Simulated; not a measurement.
# Al2N6Ti8, a composed functional: a self-consistent calculation at fixed positions

Program: an electronic-structure code (development build), plane waves with its own PAW datasets. The cell is strained, with displaced atoms. It was generated, and needn't be a real material.

## Input

Lengths are in Å, energies in eV and positions fractional. Keys for the starting density, mixing and convergence are left out.

```yaml
crystal:
  lattice:
    - [1.426866, 2.543897, 0.116603]
    - [-1.499478, 2.585819, 0.063058]
    - [0.41883, 0.811369, 23.15604]
  atoms:
    - { symbol: Al, position: [0.317678, 0.317784, 0.251195] }
    - { symbol: Al, position: [0.670964, 0.641131, 0.748572] }
    - { symbol: "N", position: [0.994595, 0.018312, 0.003874] }
    - { symbol: "N", position: [0.994138, 0.991312, 0.502398] }
    - { symbol: Ti, position: [0.982377, 0.001479, 0.156552] }
    - { symbol: Ti, position: [0.015819, 0.991942, 0.654106] }
    - { symbol: Ti, position: [0.020355, 0.97924, 0.345038] }
    - { symbol: Ti, position: [0.993989, 0.006897, 0.845728] }
    - { symbol: Ti, position: [0.313782, 0.364979, 0.052693] }
    - { symbol: Ti, position: [0.708438, 0.63074, 0.553659] }
    - { symbol: Ti, position: [0.352411, 0.31696, 0.446016] }
    - { symbol: Ti, position: [0.607324, 0.742254, 0.949992] }
    - { symbol: "N", position: [0.64708, 0.701315, 0.10138] }
    - { symbol: "N", position: [0.356529, 0.321262, 0.605716] }
    - { symbol: "N", position: [0.691027, 0.624412, 0.393125] }
    - { symbol: "N", position: [0.348667, 0.291601, 0.90107] }
kpoints:
  mp_grid: { grid: [7, 7, 1], shift: [0.5, 0.0, 0.5] }
magnetization:
  spin_polarized: false
scf:
  occupations: { method: fermi_dirac }
  lower_state_search: "off"
hamiltonian:
  pseudopotentials: { kind: paw }
  xc: { exchange: rpbe, correlation: none }
basis:
  ecutwfc: 420
```

## Result

- Free energy: -23165.9992 eV per cell, -1447.8750 eV per atom (its zero depends on the PAW datasets)
- Energy extrapolated to zero smearing: -23165.9281 eV per cell
- Valence electrons: 132
- k-points at the start of the run: 25
- Spin: not polarised

Electrons near each atom are the smooth valence density's integral over a sphere (radii in Å: Al 1.40, N 1.02, Ti 1.40). The spheres may overlap, only waves up to 11 Å⁻¹ are summed, and the values aren't ionic charges.

| Atom | Electrons |
|---|---|
| Al 1 | 2.31 |
| Al 2 | 2.26 |
| N 3 | 5.22 |
| N 4 | 5.13 |
| Ti 5 | 11.35 |
| Ti 6 | 11.58 |
| Ti 7 | 11.59 |
| Ti 8 | 11.34 |
| Ti 9 | 12.11 |
| Ti 10 | 11.91 |
| Ti 11 | 11.72 |
| Ti 12 | 12.16 |
| N 13 | 5.15 |
| N 14 | 5.18 |
| N 15 | 5.17 |
| N 16 | 5.19 |

Long-wave Fourier components of the smooth valence density, as its integral over the cell times exp(-iG·r), in electrons:

| h k l | d, Å | Re | Im |
|---|---|---|---|
| 0 0 1 | 23.101 | 0.19 | -0.48 |
| 0 0 2 | 11.550 | 28.9 | -0.62 |
| 0 0 3 | 7.700 | 1.89 | 0.26 |
| 0 0 4 | 5.775 | -22.2 | -0.51 |
| 0 0 5 | 4.620 | 1.67 | 0.17 |
| 0 0 6 | 3.850 | 11.7 | -0.93 |
| 0 0 7 | 3.300 | -0.97 | -0.36 |
| 0 0 8 | 2.888 | -9.73 | -0.37 |
| 0 1 0 | 2.573 | 14.6 | 0.40 |
| 0 0 9 | 2.567 | -1.05 | 1.18 |
| 1 1 1 | 2.564 | 1.10 | -0.22 |
| 1 1 0 | 2.559 | 12.0 | 0.88 |
| 0 1 1 | 2.558 | 3.08 | 2.91 |
| 0 1 -1 | 2.556 | 4.08 | 0.51 |

This state isn't known to be the ground state.
